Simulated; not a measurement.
# Si2Mn2Tb, PBE: a self-consistent calculation at fixed positions

Program: an electronic-structure code (development build), plane waves with its own PAW datasets. The cell is strained, with displaced atoms. It was generated, and needn't be a real material.

## Input

Lengths are in Å, energies in eV and positions fractional. Keys for the starting density, mixing and convergence are left out.

```yaml
crystal:
  lattice:
    - [0.087035, 4.029569, 0.022232]
    - [3.994458, 0.087035, 0.024377]
    - [2.008281, 2.028693, -5.265661]
  atoms:
    - { symbol: Si, position: [0.395865, 0.385165, 0.245431] }
    - { symbol: Si, position: [0.63441, 0.64598, 0.745561] }
    - { symbol: Mn, position: [0.780014, 0.208655, 0.484247] }
    - { symbol: Mn, position: [0.23296, 0.71537, 0.515882] }
    - { symbol: Tb, position: [0.995646, 0.989291, 0.010368] }
kpoints:
  mp_grid: { grid: [5, 5, 4], shift: [0.5, 0.5, 0.5] }
magnetization:
  spin_polarized: false
scf:
  occupations: { method: fermi_dirac }
  lower_state_search: "off"
hamiltonian:
  pseudopotentials: { kind: paw }
  xc: pbe
basis:
  ecutwfc: 420
```

## Result

- Free energy: -19009.7446 eV per cell, -3801.9489 eV per atom (its zero depends on the PAW datasets)
- Energy extrapolated to zero smearing: -19009.2399 eV per cell
- Valence electrons: 57
- k-points at the start of the run: 50
- Spin: not polarised

Electrons near each atom are the smooth valence density's integral over a sphere (radii in Å: Si 1.40, Mn 1.40, Tb 1.40). The spheres may overlap, only waves up to 11 Å⁻¹ are summed, and the values aren't ionic charges.

| Atom | Electrons |
|---|---|
| Si 1 | 3.62 |
| Si 2 | 3.70 |
| Mn 3 | 14.74 |
| Mn 4 | 14.71 |
| Tb 5 | 16.83 |

Long-wave Fourier components of the smooth valence density, as its integral over the cell times exp(-iG·r), in electrons:

| h k l | d, Å | Re | Im |
|---|---|---|---|
| 0 0 1 | 5.288 | -10.6 | -1.02 |
| 1 0 0 | 3.777 | 14.4 | 0.49 |
| 1 0 1 | 3.750 | 9.94 | -0.30 |
| 0 1 0 | 3.749 | 11.5 | 1.28 |
| 0 1 1 | 3.720 | 8.10 | -0.45 |
| 1 1 1 | 2.898 | -6.72 | -4.06 |
| 1 -1 0 | 2.775 | -6.15 | 4.99 |
| 1 0 -1 | 2.667 | 6.80 | 1.02 |
| 0 1 -1 | 2.658 | 12.9 | 1.57 |
| 0 0 2 | 2.644 | 27.5 | -1.47 |
| 1 0 2 | 2.639 | 10.5 | -1.08 |
| 0 1 2 | 2.627 | 15.4 | 0.26 |
| 1 1 0 | 2.559 | 28.2 | 4.63 |
| 1 1 2 | 2.524 | 28.0 | 3.28 |

This state isn't known to be the ground state.
